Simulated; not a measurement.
# S6Tl6B2, a composed functional: a self-consistent calculation at fixed positions

Program: an electronic-structure code (development build), plane waves with its own PAW datasets. The cell is strained, with displaced atoms. It was generated, and needn't be a real material.

## Input

Lengths are in Å, energies in eV and positions fractional. Keys for the starting density, mixing and convergence are left out.

```yaml
crystal:
  lattice:
    - [5.486461, 0.117667, -0.00606]
    - [0.209635, 9.532736, 0.06456]
    - [-0.960852, 0.023634, 6.655486]
  atoms:
    - { symbol: S, position: [0.666034, 0.254792, 0.442936] }
    - { symbol: S, position: [0.314819, 0.754979, 0.556654] }
    - { symbol: Tl, position: [0.752164, 0.547281, 0.346189] }
    - { symbol: Tl, position: [0.26581, 0.055799, 0.673837] }
    - { symbol: Tl, position: [0.25882, 0.432099, 0.685033] }
    - { symbol: Tl, position: [0.773876, 0.958044, 0.348073] }
    - { symbol: B, position: [0.40393, 0.257507, 0.270516] }
    - { symbol: B, position: [0.605225, 0.745212, 0.739329] }
    - { symbol: S, position: [0.2509, 0.099122, 0.187248] }
    - { symbol: S, position: [0.762299, 0.592196, 0.829253] }
    - { symbol: S, position: [0.708833, 0.904216, 0.80814] }
    - { symbol: S, position: [0.226808, 0.393477, 0.190638] }
    - { symbol: Tl, position: [0.854485, 0.249714, 0.984853] }
    - { symbol: Tl, position: [0.208625, 0.77848, 0.009009] }
kpoints:
  mp_grid: { grid: [4, 2, 3], shift: [0.0, 0.0, 0.0] }
magnetization:
  spin_polarized: false
scf:
  occupations: { method: fermi_dirac, width: 0.1134 }
  lower_state_search: "off"
hamiltonian:
  pseudopotentials: { kind: paw }
  xc: { exchange: r2scan, correlation: pbesol }
basis:
  ecutwfc: 500
```

## Result

- Free energy: -74609.6611 eV per cell, -5329.2615 eV per atom (its zero depends on the PAW datasets)
- Energy extrapolated to zero smearing: -74609.6609 eV per cell
- Valence electrons: 120
- k-points at the start of the run: 14
- Spin: not polarised

Electrons near each atom are the smooth valence density's integral over a sphere (radii in Å: S 1.32, Tl 1.40, B 1.15). The spheres may overlap, only waves up to 11 Å⁻¹ are summed, and the values aren't ionic charges.

| Atom | Electrons |
|---|---|
| S 1 | 5.62 |
| S 2 | 5.44 |
| Tl 3 | 11.15 |
| Tl 4 | 11.19 |
| Tl 5 | 11.13 |
| Tl 6 | 11.16 |
| B 7 | 3.84 |
| B 8 | 3.63 |
| S 9 | 5.56 |
| S 10 | 5.58 |
| S 11 | 5.67 |
| S 12 | 5.76 |
| Tl 13 | 11.23 |
| Tl 14 | 11.15 |

Long-wave Fourier components of the smooth valence density, as the integral over the cell of the density times exp(-iG·r), in electrons:

| h k l | d, Å | Re | Im |
|---|---|---|---|
| 0 1 0 | 9.525 | 2.51 | -3.12 |
| 0 0 1 | 6.654 | -2.09 | 2.07 |
| 0 1 1 | 5.490 | -3.96 | 0.15 |
| 1 0 0 | 5.425 | 0.93 | -2.15 |
| 0 1 -1 | 5.421 | 5.13 | 0.01 |
| 1 1 0 | 4.808 | -0.70 | -5.34 |
| 0 2 0 | 4.763 | 4.26 | 4.61 |
| 1 -1 0 | 4.626 | 0.17 | 0.27 |
| 1 0 -1 | 4.538 | -4.27 | -0.50 |
| 1 1 -1 | 4.143 | 6.12 | -2.38 |
| 1 -1 -1 | 4.052 | -7.04 | 3.49 |
| 1 0 1 | 3.936 | 25.8 | -6.30 |
| 0 2 1 | 3.898 | -22.2 | 1.68 |
| 0 2 -1 | 3.848 | -19.9 | 3.00 |

This state isn't known to be the ground state.
